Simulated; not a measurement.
# O2Er2, PBE: a self-consistent calculation at fixed positions

Program: an electronic-structure code (development build), plane waves with its own PAW datasets. The cell is disordered. It was generated, and needn't be a real material.

## Input

Lengths are in Å, energies in eV and positions fractional. Keys for the starting density, mixing and convergence are left out.

```yaml
crystal:
  lattice:
    - [3.576832, 0.099624, 0.328601]
    - [0.252557, 5.125383, 0.017817]
    - [0.049363, -0.648654, 4.209954]
  atoms:
    - { symbol: O, position: [0.142996, 0.720827, 0.142251] }
    - { symbol: O, position: [0.528605, 0.982639, 0.312289] }
    - { symbol: Er, position: [0.028036, 0.240082, 0.090499] }
    - { symbol: Er, position: [0.721959, 0.697143, 0.703234] }
kpoints:
  mp_grid: { grid: [5, 4, 4], shift: [0.0, 0.5, 0.5] }
magnetization:
  spin_polarized: false
scf:
  occupations: { method: fermi_dirac }
  lower_state_search: "off"
hamiltonian:
  pseudopotentials: { kind: paw }
  xc: pbe
basis:
  ecutwfc: 420
```

## Result

- Free energy: -25308.1471 eV per cell, -6327.0368 eV per atom (its zero depends on the PAW datasets)
- Energy extrapolated to zero smearing: -25307.6014 eV per cell
- Valence electrons: 56
- k-points at the start of the run: 40
- Spin: not polarised

Electrons near each atom are the smooth valence density's integral over a sphere (radii in Å: O 0.95, Er 1.40). The spheres may overlap, only waves up to 11 Å⁻¹ are summed, and the values aren't ionic charges.

| Atom | Electrons |
|---|---|
| O 1 | 5.50 |
| O 2 | 5.47 |
| Er 3 | 19.98 |
| Er 4 | 19.95 |

Long-wave Fourier components of the smooth valence density, as its integral over the cell times exp(-iG·r), in electrons:

| h k l | d, Å | Re | Im |
|---|---|---|---|
| 0 1 0 | 5.053 | -0.38 | 5.05 |
| 0 0 1 | 4.187 | 10.8 | -1.83 |
| 1 0 0 | 3.561 | 11.2 | 10.0 |
| 0 1 -1 | 3.505 | 18.5 | -5.48 |
| 1 1 0 | 3.047 | -16.2 | -17.9 |
| 0 1 1 | 3.001 | -17.3 | -22.2 |
| 1 0 1 | 2.874 | -0.75 | -16.7 |
| 1 -1 0 | 2.791 | 9.14 | 10.6 |
| 1 0 -1 | 2.575 | 30.0 | -0.44 |
| 1 -1 1 | 2.534 | 6.41 | 26.4 |
| 0 2 0 | 2.526 | -22.8 | -10.3 |
| 1 1 1 | 2.464 | 6.70 | -15.3 |
| 1 1 -1 | 2.464 | 3.34 | 1.15 |
| 0 2 -1 | 2.331 | -16.7 | 3.10 |

This state isn't known to be the ground state.
